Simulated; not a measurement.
# Te2Cs4O6, BLYP: a self-consistent calculation at fixed positions

Program: an electronic-structure code (development build), plane waves with its own PAW datasets. The cell is a known structure type with other elements put in, at an estimated volume. It was generated, and needn't be a real material.

## Input

Lengths are in Å, energies in eV and positions fractional. Keys for the starting density, mixing and convergence are left out.

```yaml
crystal:
  lattice:
    - [0.0, 6.559465, 0.0]
    - [5.688919, -3.279733, 0.0]
    - [0.0, 0.0, -7.581851]
  atoms:
    - { symbol: Te, position: [0.34, 0.68, 0.648] }
    - { symbol: Te, position: [0.66, 0.32, 0.352] }
    - { symbol: Cs, position: [0.666, 0.332, 0.875] }
    - { symbol: Cs, position: [0.334, 0.668, 0.125] }
    - { symbol: O, position: [0.766, 0.532, 0.546] }
    - { symbol: O, position: [0.234, 0.468, 0.454] }
    - { symbol: Cs, position: [0.0, 0.0, 0.5] }
    - { symbol: Cs, position: [0.0, 0.0, 0.0] }
    - { symbol: O, position: [0.19, 0.81, 0.781] }
    - { symbol: O, position: [0.38, 0.19, 0.219] }
    - { symbol: O, position: [0.81, 0.19, 0.219] }
    - { symbol: O, position: [0.62, 0.81, 0.781] }
kpoints:
  mp_grid: { grid: [3, 3, 3], shift: [0.0, 0.0, 0.5] }
magnetization:
  spin_polarized: false
scf:
  occupations: { method: fermi_dirac }
  lower_state_search: "off"
hamiltonian:
  pseudopotentials: { kind: paw }
  xc: blyp
basis:
  ecutwfc: 420
```

## Result

- Free energy: -40163.5381 eV per cell, -3346.9615 eV per atom (its zero depends on the PAW datasets)
- Energy extrapolated to zero smearing: -40163.4026 eV per cell
- Valence electrons: 104
- k-points at the start of the run: 10
- Spin: not polarised

Electrons near each atom are the smooth valence density's integral over a sphere (radii in Å: Te 1.40, Cs 1.40, O 0.95). The spheres may overlap, only waves up to 11 Å⁻¹ are summed, and the values aren't ionic charges.

| Atom | Electrons |
|---|---|
| Te 1 | 14.75 |
| Te 2 | 14.75 |
| Cs 3 | 6.72 |
| Cs 4 | 6.72 |
| O 5 | 5.64 |
| O 6 | 5.64 |
| Cs 7 | 6.75 |
| Cs 8 | 6.75 |
| O 9 | 5.68 |
| O 10 | 5.68 |
| O 11 | 5.68 |
| O 12 | 5.68 |

Long-wave Fourier components of the smooth valence density, as the integral over the cell of the density times exp(-iG·r), in electrons:

| h k l | d, Å | Re | Im |
|---|---|---|---|
| 0 0 1 | 7.582 | -13.5 | 0.00 |
| 0 1 0 | 5.689 | -7.42 | 0.00 |
| 1 0 0 | 5.683 | -10.8 | 0.00 |
| 1 -1 0 | 5.683 | -10.8 | 0.00 |
| 0 1 1 | 4.550 | -17.4 | 0.00 |
| 0 1 -1 | 4.550 | 45.8 | 0.00 |
| 1 0 1 | 4.547 | 11.3 | 0.00 |
| 1 0 -1 | 4.547 | -7.19 | 0.00 |
| 1 -1 1 | 4.547 | -7.19 | 0.00 |
| 1 -1 -1 | 4.547 | 11.3 | 0.00 |
| 0 0 2 | 3.791 | -7.74 | 0.00 |
| 1 1 0 | 3.283 | 31.9 | 0.00 |
| 1 -2 0 | 3.283 | 31.9 | 0.00 |
| 2 -1 0 | 3.280 | 26.3 | 0.00 |

This state isn't known to be the ground state.
